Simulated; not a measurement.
# AuGa, PBE: a self-consistent calculation at fixed positions

Program: an electronic-structure code (development build), plane waves with its own PAW datasets. The cell is a known structure type with other elements put in, at an estimated volume. It was generated, and needn't be a real material.

## Input

Lengths are in Å, energies in eV and positions fractional. Keys for the starting density, mixing and convergence are left out.

```yaml
crystal:
  lattice:
    - [0.0, 2.750981, 2.750981]
    - [2.750981, 0.0, 2.750981]
    - [2.750981, 2.750981, 0.0]
  atoms:
    - { symbol: Au, position: [0.0, 0.0, 0.0] }
    - { symbol: Ga, position: [0.25, 0.25, 0.25] }
kpoints:
  mp_grid: { grid: [6, 6, 6], shift: [0.0, 0.0, 0.0] }
magnetization:
  spin_polarized: false
scf:
  occupations: { method: fermi_dirac }
  lower_state_search: "off"
hamiltonian:
  pseudopotentials: { kind: paw }
  xc: pbe
basis:
  ecutwfc: 420
```

## Result

- Free energy: -16931.9006 eV per cell, -8465.9503 eV per atom (its zero depends on the PAW datasets)
- Energy extrapolated to zero smearing: -16931.8817 eV per cell
- Valence electrons: 32
- k-points at the start of the run: 16
- Spin: not polarised

Electrons near each atom are the smooth valence density's integral over a sphere (radii in Å: Au 1.40, Ga 1.40). The spheres may overlap, only waves up to 11 Å⁻¹ are summed, and the values aren't ionic charges.

| Atom | Electrons |
|---|---|
| Au 1 | 18.09 |
| Ga 2 | 12.52 |

Long-wave Fourier components of the smooth valence density, as its integral over the cell times exp(-iG·r), in electrons:

| h k l | d, Å | Re | Im |
|---|---|---|---|
| 0 0 1 | 3.177 | 12.3 | -9.30 |
| 0 1 0 | 3.177 | 12.3 | -9.30 |
| 1 0 0 | 3.177 | 12.3 | -9.30 |
| 1 1 1 | 3.177 | 12.3 | 9.30 |
| 0 1 1 | 2.751 | 2.12 | 0.00 |
| 1 0 1 | 2.751 | 2.12 | 0.00 |
| 1 1 0 | 2.751 | 2.12 | 0.00 |
| 0 1 -1 | 1.945 | 13.5 | 0.00 |
| 1 0 -1 | 1.945 | 13.5 | 0.00 |
| 1 1 2 | 1.945 | 13.5 | 0.00 |
| 1 2 1 | 1.945 | 13.5 | 0.00 |
| 1 -1 0 | 1.945 | 13.5 | 0.00 |
| 2 1 1 | 1.945 | 13.5 | 0.00 |
| 0 1 2 | 1.659 | 4.82 | 5.88 |

This state isn't known to be the ground state.
